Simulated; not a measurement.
# SnCoSe4Cu2, PBE: a self-consistent calculation at fixed positions

Program: an electronic-structure code (development build), plane waves with its own PAW datasets. The cell is a known structure type with other elements put in, then strained and with its atoms displaced. It was generated, and needn't be a real material.

## Input

Lengths are in Å, energies in eV and positions fractional. Keys for the starting density, mixing and convergence are left out.

```yaml
crystal:
  lattice:
    - [0.032867, 5.551624, -0.039443]
    - [5.673967, 0.032867, 0.16968]
    - [2.683772, 2.83168, -5.394184]
  atoms:
    - { symbol: Sn, position: [0.493453, 0.505762, 0.991068] }
    - { symbol: Co, position: [0.997408, 0.989314, 0.011645] }
    - { symbol: Se, position: [0.366399, 0.383713, 0.729791] }
    - { symbol: Se, position: [0.618175, 0.103304, 0.269374] }
    - { symbol: Se, position: [0.896158, 0.894518, 0.74937] }
    - { symbol: Se, position: [0.111866, 0.604126, 0.274414] }
    - { symbol: Cu, position: [0.748232, 0.252763, 0.499671] }
    - { symbol: Cu, position: [0.253709, 0.746398, 0.506926] }
kpoints:
  mp_grid: { grid: [4, 4, 4], shift: [0.5, 0.0, 0.0] }
magnetization:
  spin_polarized: false
scf:
  occupations: { method: fermi_dirac }
  lower_state_search: "off"
hamiltonian:
  pseudopotentials: { kind: paw }
  xc: pbe
basis:
  ecutwfc: 420
```

## Result

- Free energy: -46277.6982 eV per cell, -5784.7123 eV per atom (its zero depends on the PAW datasets)
- Energy extrapolated to zero smearing: -46277.5770 eV per cell
- Valence electrons: 133
- k-points at the start of the run: 32
- Spin: not polarised

Electrons near each atom are the smooth valence density's integral over a sphere (radii in Å: Sn 1.40, Co 1.39, Se 1.40, Cu 1.40). The spheres may overlap, only waves up to 11 Å⁻¹ are summed, and the values aren't ionic charges.

| Atom | Electrons |
|---|---|
| Sn 1 | 12.44 |
| Co 2 | 16.59 |
| Se 3 | 15.25 |
| Se 4 | 15.16 |
| Se 5 | 15.19 |
| Se 6 | 15.26 |
| Cu 7 | 18.73 |
| Cu 8 | 18.80 |

Long-wave Fourier components of the smooth valence density, as its integral over the cell times exp(-iG·r), in electrons:

| h k l | d, Å | Re | Im |
|---|---|---|---|
| 0 0 1 | 5.451 | -13.6 | 0.38 |
| 0 1 0 | 5.158 | 3.90 | 0.76 |
| 1 0 1 | 4.977 | 8.39 | 1.04 |
| 1 0 0 | 4.917 | 5.54 | -1.63 |
| 0 1 1 | 4.906 | 6.18 | 1.13 |
| 1 1 1 | 3.990 | -7.87 | 4.60 |
| 1 -1 0 | 3.941 | -8.37 | 3.37 |
| 1 -1 1 | 3.277 | 53.9 | 43.8 |
| 1 1 0 | 3.270 | 50.4 | 46.1 |
| 1 1 2 | 3.171 | 49.4 | -45.4 |
| 0 1 -1 | 3.148 | 6.39 | 2.82 |
| 1 -1 -1 | 3.116 | 51.9 | -43.6 |
| 1 0 2 | 3.062 | -0.77 | 0.40 |
| 1 0 -1 | 3.020 | 3.12 | 1.28 |

This state isn't known to be the ground state.
